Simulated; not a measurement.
# CuRuO2, PBE +U: a self-consistent calculation at fixed positions

Program: an electronic-structure code (development build), plane waves with its own PAW datasets. The cell is a known structure type with other elements put in, then strained and with its atoms displaced. It was generated, and needn't be a real material.

## Input

Lengths are in Å, energies in eV and positions fractional. Keys for the starting density, mixing and convergence are left out.

```yaml
crystal:
  lattice:
    - [1.590756, 2.771917, 0.026329]
    - [-1.658185, 2.810848, 0.033978]
    - [0.010487, -1.806344, 5.035506]
  atoms:
    - { symbol: Cu, position: [0.09871, 0.910138, 0.007281] }
    - { symbol: Ru, position: [0.491117, 0.435271, 0.497664] }
    - { symbol: O, position: [0.0744, 0.101435, 0.311426] }
    - { symbol: O, position: [0.886379, 0.919666, 0.662848] }
kpoints:
  mp_grid: { grid: [7, 6, 4], shift: [0.0, 0.0, 0.5] }
magnetization:
  spin_polarized: true
scf:
  occupations: { method: gaussian, width: 0.0128 }
hamiltonian:
  pseudopotentials: { kind: paw }
  xc: pbe
  hubbard:
    projectors: all-electron-ortho-atomic
    sites:
      - { species: Cu, l: d, u_eff: 5.43 }
      - { species: Ru, l: d, u_eff: 2.72 }
      - { species: O, l: p, u_eff: 1.92 }
basis:
  ecutwfc: 420
```

## Result

- Free energy: -13629.6511 eV per cell, -3407.4128 eV per atom (its zero depends on the PAW datasets)
- Energy extrapolated to zero smearing: -13629.6511 eV per cell
- Valence electrons: 47
- k-points at the start of the run: 84
- Spin: collinear
- Total spin moment of the cell: about 1.0 μB

Electrons near each atom are the smooth valence density's integral over a sphere (radii in Å: Cu 1.40, Ru 1.40, O 0.95). The spheres may overlap, only waves up to 11 Å⁻¹ are summed, and the values aren't ionic charges. The spin moments are the program's own, from other spheres that don't overlap.

| Atom | Electrons | Spin moment, μB |
|---|---|---|
| Cu 1 | 20.10 | 0.03 |
| Ru 2 | 15.62 | 0.53 |
| O 3 | 5.98 | 0.02 |
| O 4 | 5.89 | 0.06 |

Long-wave Fourier components of the smooth valence density, as its integral over the cell times exp(-iG·r), in electrons:

| h k l | d, Å | Re | Im |
|---|---|---|---|
| 0 0 1 | 5.055 | -0.83 | -1.38 |
| 0 1 0 | 2.796 | 10.8 | 3.46 |
| 1 0 0 | 2.736 | 9.44 | -7.71 |
| 1 1 -1 | 2.734 | 11.4 | -4.05 |
| 0 1 -1 | 2.644 | 19.9 | 10.9 |
| 1 1 0 | 2.637 | 24.4 | 3.16 |
| 1 0 -1 | 2.603 | 20.7 | -6.96 |
| 0 0 2 | 2.527 | 16.7 | -1.75 |
| 0 1 1 | 2.288 | 11.3 | 9.12 |
| 1 0 1 | 2.248 | 10.8 | -8.43 |
| 1 1 -2 | 2.224 | 11.8 | 4.05 |
| 1 1 1 | 2.076 | -0.03 | -4.89 |
| 0 1 -2 | 2.057 | -2.13 | 6.24 |
| 1 0 -2 | 2.042 | -1.71 | -5.81 |

This state isn't known to be the ground state.
